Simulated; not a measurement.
# Ga3CaB, r2SCAN: a self-consistent calculation at fixed positions

Program: an electronic-structure code (development build), plane waves with its own PAW datasets. The cell is a crystal's, with a point defect. It was generated, and needn't be a real material.

## Input

Lengths are in Å, energies in eV and positions fractional. Keys for the starting density, mixing and convergence are left out.

```yaml
crystal:
  lattice:
    - [2.821401, 4.910977, -0.037478]
    - [-2.910566, 4.962457, -0.086383]
    - [0.02754, -0.04027, 3.183581]
  atoms:
    - { symbol: Ga, position: [0.481206, 0.495001, 0.585086] }
    - { symbol: Ga, position: [0.471548, 0.016356, 0.462227] }
    - { symbol: Ga, position: [0.021112, 0.476305, 0.490074] }
    - { symbol: Ca, position: [0.992869, 0.02545, 0.016005] }
    - { symbol: B, position: [0.384235, 0.287649, 0.972829] }
kpoints:
  mp_grid: { grid: [4, 4, 6], shift: [0.0, 0.5, 0.0] }
magnetization:
  spin_polarized: false
scf:
  occupations: { method: cold, width: 0.2719 }
  lower_state_search: "off"
hamiltonian:
  pseudopotentials: { kind: paw }
  xc: r2scan
basis:
  ecutwfc: 500
```

## Result

- Free energy: -13348.4882 eV per cell, -2669.6976 eV per atom (its zero depends on the PAW datasets)
- Energy extrapolated to zero smearing: -13348.4826 eV per cell
- Valence electrons: 52
- k-points at the start of the run: 48
- Spin: not polarised

Electrons near each atom are the smooth valence density's integral over a sphere (radii in Å: Ga 1.40, Ca 1.40, B 1.15). The spheres may overlap, only waves up to 11 Å⁻¹ are summed, and the values aren't ionic charges.

| Atom | Electrons |
|---|---|
| Ga 1 | 12.17 |
| Ga 2 | 12.28 |
| Ga 3 | 12.06 |
| Ca 4 | 8.50 |
| B 5 | 2.90 |

Long-wave Fourier components of the smooth valence density, as its integral over the cell times exp(-iG·r), in electrons:

| h k l | d, Å | Re | Im |
|---|---|---|---|
| 0 1 0 | 4.994 | -4.02 | -6.60 |
| 1 1 0 | 4.935 | -4.73 | 1.74 |
| 1 0 0 | 4.918 | -5.02 | -5.91 |
| 0 0 1 | 3.183 | -19.3 | 1.67 |
| 1 2 0 | 2.875 | -2.47 | -1.05 |
| 1 -1 0 | 2.865 | -1.91 | 1.06 |
| 2 1 0 | 2.832 | -2.27 | 0.04 |
| 0 1 -1 | 2.718 | 12.3 | 6.77 |
| 1 1 -1 | 2.705 | 15.1 | -6.09 |
| 1 0 1 | 2.674 | 11.3 | -0.59 |
| 1 0 -1 | 2.669 | 10.8 | 6.48 |
| 0 1 1 | 2.651 | 12.1 | -5.92 |
| 1 1 1 | 2.645 | 12.8 | 6.34 |
| 0 2 0 | 2.497 | 27.3 | 0.20 |

This state isn't known to be the ground state.
